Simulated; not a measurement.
# Si2Co2Pr, r2SCAN: a self-consistent calculation at fixed positions

Program: an electronic-structure code (development build), plane waves with its own PAW datasets. The cell is a crystal's, with a point defect. It was generated, and needn't be a real material.

## Input

Lengths are in Å, energies in eV and positions fractional. Keys for the starting density, mixing and convergence are left out.

```yaml
crystal:
  lattice:
    - [-0.014515, 3.973215, -0.029828]
    - [3.866292, -0.014515, -0.03948]
    - [1.97537, 2.016734, -4.995202]
  atoms:
    - { symbol: Si, position: [0.36102, 0.371299, 0.241006] }
    - { symbol: Si, position: [0.609791, 0.604833, 0.755857] }
    - { symbol: Co, position: [0.7553, 0.260417, 0.498239] }
    - { symbol: Co, position: [0.243154, 0.72808, 0.505018] }
    - { symbol: Pr, position: [0.99485, 0.984181, 0.991619] }
kpoints:
  mp_grid: { grid: [5, 5, 4], shift: [0.5, 0.0, 0.0] }
magnetization:
  spin_polarized: false
scf:
  occupations: { method: fermi_dirac, width: 0.0582 }
  lower_state_search: standard
hamiltonian:
  pseudopotentials: { kind: paw }
  xc: r2scan
basis:
  ecutwfc: 500
```

## Result

- Free energy: -18491.9066 eV per cell, -3698.3813 eV per atom (its zero depends on the PAW datasets)
- Energy extrapolated to zero smearing: -18491.8593 eV per cell
- Valence electrons: 55
- k-points at the start of the run: 51
- Spin: not polarised

Electrons near each atom are the smooth valence density's integral over a sphere (radii in Å: Si 1.40, Co 1.39, Pr 1.40). The spheres may overlap, only waves up to 11 Å⁻¹ are summed, and the values aren't ionic charges.

| Atom | Electrons |
|---|---|
| Si 1 | 3.78 |
| Si 2 | 3.83 |
| Co 3 | 16.99 |
| Co 4 | 16.97 |
| Pr 5 | 10.49 |

Long-wave Fourier components of the smooth valence density, as its integral over the cell times exp(-iG·r), in electrons:

| h k l | d, Å | Re | Im |
|---|---|---|---|
| 0 0 1 | 4.959 | -20.8 | 0.80 |
| 1 0 1 | 3.707 | 4.15 | 0.35 |
| 1 0 0 | 3.669 | 5.77 | 0.01 |
| 0 1 1 | 3.627 | 6.83 | 0.93 |
| 0 1 0 | 3.577 | 1.67 | 0.41 |
| 1 -1 0 | 2.781 | -17.7 | 0.47 |
| 1 1 1 | 2.760 | -17.6 | 0.47 |
| 1 0 2 | 2.561 | 4.89 | 0.68 |
| 0 1 2 | 2.538 | 3.52 | 0.91 |
| 1 0 -1 | 2.523 | 3.52 | -0.04 |
| 0 1 -1 | 2.488 | 7.43 | 0.37 |
| 0 0 2 | 2.480 | 25.3 | -0.07 |
| 1 1 2 | 2.438 | 25.9 | 1.34 |
| 1 -1 -1 | 2.430 | 26.0 | -0.92 |

This state isn't known to be the ground state.
